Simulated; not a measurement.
# GaAg, PBE: a self-consistent calculation at fixed positions

Program: an electronic-structure code (development build), plane waves with its own PAW datasets. The cell is a known structure type with other elements put in, at an estimated volume. It was generated, and needn't be a real material.

## Input

Lengths are in Å, energies in eV and positions fractional. Keys for the starting density, mixing and convergence are left out.

```yaml
crystal:
  lattice:
    - [3.302472, 0.0, 0.0]
    - [0.0, 3.302472, 0.0]
    - [0.0, 0.0, 3.302472]
  atoms:
    - { symbol: Ga, position: [0.0, 0.0, 0.0] }
    - { symbol: Ag, position: [0.5, 0.5, 0.5] }
kpoints:
  mp_grid: { grid: [5, 5, 5], shift: [0.5, 0.5, 0.5] }
magnetization:
  spin_polarized: false
scf:
  occupations: { method: cold, width: 0.056 }
  lower_state_search: "off"
hamiltonian:
  pseudopotentials: { kind: paw }
  xc: pbe
basis:
  ecutwfc: 420
```

## Result

- Free energy: -11373.3928 eV per cell, -5686.6964 eV per atom (its zero depends on the PAW datasets)
- Energy extrapolated to zero smearing: -11373.3919 eV per cell
- Valence electrons: 32
- k-points at the start of the run: 10
- Spin: not polarised

Electrons near each atom are the smooth valence density's integral over a sphere (radii in Å: Ga 1.40, Ag 1.40). The spheres may overlap, only waves up to 11 Å⁻¹ are summed, and the values aren't ionic charges.

| Atom | Electrons |
|---|---|
| Ga 1 | 11.84 |
| Ag 2 | 17.97 |

Long-wave Fourier components of the smooth valence density, as its integral over the cell times exp(-iG·r), in electrons:

| h k l | d, Å | Re | Im |
|---|---|---|---|
| 0 0 1 | 3.303 | -3.94 | 0.00 |
| 0 1 0 | 3.303 | -3.94 | 0.00 |
| 1 0 0 | 3.303 | -3.94 | 0.00 |
| 0 1 1 | 2.335 | 17.8 | 0.00 |
| 0 1 -1 | 2.335 | 17.8 | 0.00 |
| 1 0 1 | 2.335 | 17.8 | 0.00 |
| 1 0 -1 | 2.335 | 17.8 | 0.00 |
| 1 1 0 | 2.335 | 17.8 | 0.00 |
| 1 -1 0 | 2.335 | 17.8 | 0.00 |
| 1 1 1 | 1.907 | -1.14 | 0.00 |
| 1 1 -1 | 1.907 | -1.14 | 0.00 |
| 1 -1 1 | 1.907 | -1.14 | 0.00 |
| 1 -1 -1 | 1.907 | -1.14 | 0.00 |
| 0 0 2 | 1.651 | 12.1 | 0.00 |

This state isn't known to be the ground state.
